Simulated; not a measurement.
# Au2InLu, PBE: a self-consistent calculation at fixed positions

Program: an electronic-structure code (development build), plane waves with its own PAW datasets. The cell is strained, with displaced atoms. It was generated, and needn't be a real material.

## Input

Lengths are in Å, energies in eV and positions fractional. Keys for the starting density, mixing and convergence are left out.

```yaml
crystal:
  lattice:
    - [-0.011784, 3.422789, 3.436642]
    - [3.442011, -0.025364, 3.450222]
    - [3.419217, 3.413577, -0.002571]
  atoms:
    - { symbol: Au, position: [0.230572, 0.312179, 0.232023] }
    - { symbol: Au, position: [0.759232, 0.766844, 0.75707] }
    - { symbol: In, position: [0.97413, 0.032747, 0.976177] }
    - { symbol: Lu, position: [0.467981, 0.537673, 0.521879] }
kpoints:
  mp_grid: { grid: [5, 5, 5], shift: [0.0, 0.5, 0.5] }
magnetization:
  spin_polarized: false
scf:
  occupations: { method: fermi_dirac }
  lower_state_search: "off"
hamiltonian:
  pseudopotentials: { kind: paw }
  xc: pbe
basis:
  ecutwfc: 420
```

## Result

- Free energy: -46631.4081 eV per cell, -11657.8520 eV per atom (its zero depends on the PAW datasets)
- Energy extrapolated to zero smearing: -46631.3852 eV per cell
- Valence electrons: 76
- k-points at the start of the run: 63
- Spin: not polarised

Electrons near each atom are the smooth valence density's integral over a sphere (radii in Å: Au 1.40, In 1.40, Lu 1.40). The spheres may overlap, only waves up to 11 Å⁻¹ are summed, and the values aren't ionic charges.

| Atom | Electrons |
|---|---|
| Au 1 | 17.92 |
| Au 2 | 17.93 |
| In 3 | 11.51 |
| Lu 4 | 22.91 |

Long-wave Fourier components of the smooth valence density, as its integral over the cell times exp(-iG·r), in electrons:

| h k l | d, Å | Re | Im |
|---|---|---|---|
| 0 1 0 | 3.993 | -14.0 | 3.72 |
| 1 0 0 | 3.972 | -7.56 | -2.36 |
| 0 0 1 | 3.958 | -8.07 | 4.16 |
| 1 1 1 | 3.954 | -10.9 | 4.50 |
| 1 1 0 | 3.445 | 1.37 | 4.61 |
| 0 1 1 | 3.436 | 0.10 | -1.70 |
| 1 0 1 | 3.431 | 0.73 | 2.05 |
| 1 -1 0 | 2.440 | 36.8 | 13.6 |
| 1 2 1 | 2.437 | 36.7 | -14.3 |
| 0 1 -1 | 2.437 | 38.1 | -8.71 |
| 1 0 -1 | 2.429 | 38.8 | 4.95 |
| 2 1 1 | 2.425 | 39.0 | -0.75 |
| 1 1 2 | 2.416 | 38.2 | -5.70 |
| 1 2 0 | 2.082 | -5.16 | 0.97 |

This state isn't known to be the ground state.
